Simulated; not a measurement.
# Cu4Os4Se8, r2SCAN: a self-consistent calculation at fixed positions

Program: an electronic-structure code (development build), plane waves with its own PAW datasets. The cell is a known structure type with other elements put in, at an estimated volume. It was generated, and needn't be a real material.

## Input

Lengths are in Å, energies in eV and positions fractional. Keys for the starting density, mixing and convergence are left out.

```yaml
crystal:
  lattice:
    - [5.564429, 0.0, 0.0]
    - [0.0, 5.564429, 0.0]
    - [0.0, 0.0, 11.11779]
  atoms:
    - { symbol: Cu, position: [0.0, 0.0, 0.0] }
    - { symbol: Cu, position: [0.0, 0.0, 0.5] }
    - { symbol: Cu, position: [0.0, 0.0, 0.25] }
    - { symbol: Cu, position: [0.0, 0.0, 0.75] }
    - { symbol: Os, position: [0.0, 0.5, 0.0001] }
    - { symbol: Os, position: [0.5, 0.0, 0.9999] }
    - { symbol: Os, position: [0.0, 0.5, 0.4999] }
    - { symbol: Os, position: [0.5, 0.0, 0.5001] }
    - { symbol: Se, position: [0.2487, 0.2597, 0.1254] }
    - { symbol: Se, position: [0.2597, 0.7513, 0.8746] }
    - { symbol: Se, position: [0.7513, 0.7403, 0.1254] }
    - { symbol: Se, position: [0.7403, 0.2487, 0.8746] }
    - { symbol: Se, position: [0.2487, 0.7403, 0.3746] }
    - { symbol: Se, position: [0.2597, 0.2487, 0.6254] }
    - { symbol: Se, position: [0.7513, 0.2597, 0.3746] }
    - { symbol: Se, position: [0.7403, 0.7513, 0.6254] }
kpoints:
  mp_grid: { grid: [3, 3, 2], shift: [0.5, 0.5, 0.0] }
magnetization:
  spin_polarized: false
scf:
  occupations: { method: fermi_dirac, width: 0.0236 }
  lower_state_search: "off"
hamiltonian:
  pseudopotentials: { kind: paw }
  xc: r2scan
basis:
  ecutwfc: 500
```

## Result

- Free energy: -115936.9381 eV per cell, -7246.0586 eV per atom (its zero depends on the PAW datasets)
- Energy extrapolated to zero smearing: -115936.9238 eV per cell
- Valence electrons: 268
- k-points at the start of the run: 6
- Spin: not polarised

Electrons near each atom are the smooth valence density's integral over a sphere (radii in Å: Cu 1.40, Os 1.40, Se 1.40). The spheres may overlap, only waves up to 11 Å⁻¹ are summed, and the values aren't ionic charges.

| Atom | Electrons |
|---|---|
| Cu 1 | 18.85 |
| Cu 2 | 18.85 |
| Cu 3 | 18.62 |
| Cu 4 | 18.62 |
| Os 5 | 14.92 |
| Os 6 | 14.92 |
| Os 7 | 14.92 |
| Os 8 | 14.92 |
| Se 9 | 15.26 |
| Se 10 | 15.26 |
| Se 11 | 15.26 |
| Se 12 | 15.26 |
| Se 13 | 15.26 |
| Se 14 | 15.26 |
| Se 15 | 15.26 |
| Se 16 | 15.26 |

Long-wave Fourier components of the smooth valence density, as its integral over the cell times exp(-iG·r), in electrons:

| h k l | d, Å | Re | Im |
|---|---|---|---|
| 0 1 0 | 5.564 | 66.4 | 0.00 |
| 1 0 0 | 5.564 | 66.4 | 0.00 |
| 0 0 2 | 5.559 | 52.8 | 0.00 |
| 0 1 1 | 4.976 | 0.00 | 2.71 |
| 0 1 -1 | 4.976 | 0.00 | -2.71 |
| 1 0 1 | 4.976 | 0.00 | -2.71 |
| 1 0 -1 | 4.976 | 0.00 | 2.71 |
| 1 1 0 | 3.935 | 19.0 | 0.00 |
| 1 -1 0 | 3.935 | 19.0 | 0.00 |
| 0 1 2 | 3.933 | -0.06 | 0.00 |
| 0 1 -2 | 3.933 | -0.06 | 0.00 |
| 1 0 2 | 3.933 | -0.06 | 0.00 |
| 1 0 -2 | 3.933 | -0.06 | 0.00 |
| 1 1 2 | 3.212 | -38.8 | 90.3 |

This state isn't known to be the ground state.
